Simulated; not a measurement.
# Tb4Si8, PBE: a self-consistent calculation at fixed positions

Program: an electronic-structure code (development build), plane waves with its own PAW datasets. The cell is a known structure type with other elements put in, at an estimated volume. It was generated, and needn't be a real material.

## Input

Lengths are in Å, energies in eV and positions fractional. Keys for the starting density, mixing and convergence are left out.

```yaml
crystal:
  lattice:
    - [7.96607215, 0.0, 0.0]
    - [1.99151804, -7.82152608, 0.0]
    - [0.0, 0.0, -3.92950005]
  atoms:
    - { symbol: Tb, position: [0.053, 0.788, 0.75] }
    - { symbol: Tb, position: [0.553, 0.788, 0.75] }
    - { symbol: Tb, position: [0.447, 0.212, 0.25] }
    - { symbol: Tb, position: [0.947, 0.212, 0.25] }
    - { symbol: Si, position: [0.375, 0.5, 0.75] }
    - { symbol: Si, position: [0.875, 0.5, 0.75] }
    - { symbol: Si, position: [0.125, 0.5, 0.25] }
    - { symbol: Si, position: [0.625, 0.5, 0.25] }
    - { symbol: Si, position: [0.1775, 0.29, 0.75] }
    - { symbol: Si, position: [0.6775, 0.29, 0.75] }
    - { symbol: Si, position: [0.3225, 0.71, 0.25] }
    - { symbol: Si, position: [0.8225, 0.71, 0.25] }
kpoints:
  mp_grid: { grid: [3, 3, 5], shift: [0.0, 0.5, 0.5] }
magnetization:
  spin_polarized: true
scf:
  occupations: { method: fermi_dirac, width: 0.0242 }
hamiltonian:
  pseudopotentials: { kind: paw }
  xc: pbe
basis:
  ecutwfc: 420
```

## Result

- Free energy: -44861.9363 eV per cell, -3738.4947 eV per atom (its zero depends on the PAW datasets)
- Energy extrapolated to zero smearing: -44861.9143 eV per cell
- Valence electrons: 108
- k-points at the start of the run: 23 (the crystal's symmetry wasn't imposed)
- Spin: collinear
- Total spin moment of the cell: about 0.0 μB

Electrons near each atom are the smooth valence density's integral over a sphere (radii in Å: Tb 1.40, Si 1.40). The spheres may overlap, only waves up to 11 Å⁻¹ are summed, and the values aren't ionic charges. The spin moments are the program's own, from other spheres that don't overlap.

| Atom | Electrons | Spin moment, μB |
|---|---|---|
| Tb 1 | 16.90 | -5.83 |
| Tb 2 | 16.90 | 5.83 |
| Tb 3 | 16.90 | -5.83 |
| Tb 4 | 16.90 | 5.83 |
| Si 5 | 3.51 | 0.00 |
| Si 6 | 3.51 | 0.00 |
| Si 7 | 3.51 | 0.00 |
| Si 8 | 3.51 | 0.00 |
| Si 9 | 3.47 | 0.00 |
| Si 10 | 3.47 | 0.00 |
| Si 11 | 3.47 | 0.00 |
| Si 12 | 3.47 | 0.00 |

Long-wave Fourier components of the smooth valence density, as the integral over the cell of the density times exp(-iG·r), in electrons:

| h k l | d, Å | Re | Im |
|---|---|---|---|
| 0 1 0 | 7.822 | -0.28 | 0.00 |
| 0 2 0 | 3.911 | -48.4 | 0.00 |
| 2 1 0 | 3.860 | 38.2 | 0.00 |
| 2 0 0 | 3.860 | 38.2 | 0.00 |
| 0 1 1 | 3.511 | -43.9 | 0.00 |
| 0 1 -1 | 3.511 | 43.9 | 0.00 |
| 2 2 0 | 3.165 | -15.8 | 0.00 |
| 2 -1 0 | 3.165 | -15.8 | 0.00 |
| 0 2 1 | 2.772 | -21.0 | 0.00 |
| 0 2 -1 | 2.772 | 21.0 | 0.00 |
| 2 1 1 | 2.754 | -25.8 | 0.00 |
| 2 1 -1 | 2.754 | 25.8 | 0.00 |
| 2 0 1 | 2.754 | 25.8 | 0.00 |
| 2 0 -1 | 2.754 | -25.8 | 0.00 |

A later search on this cell and these settings reached a state 3.5 meV per atom lower, so the state above isn't the ground state. An open f shell has many self-consistent states, and a run often ends in a higher one.
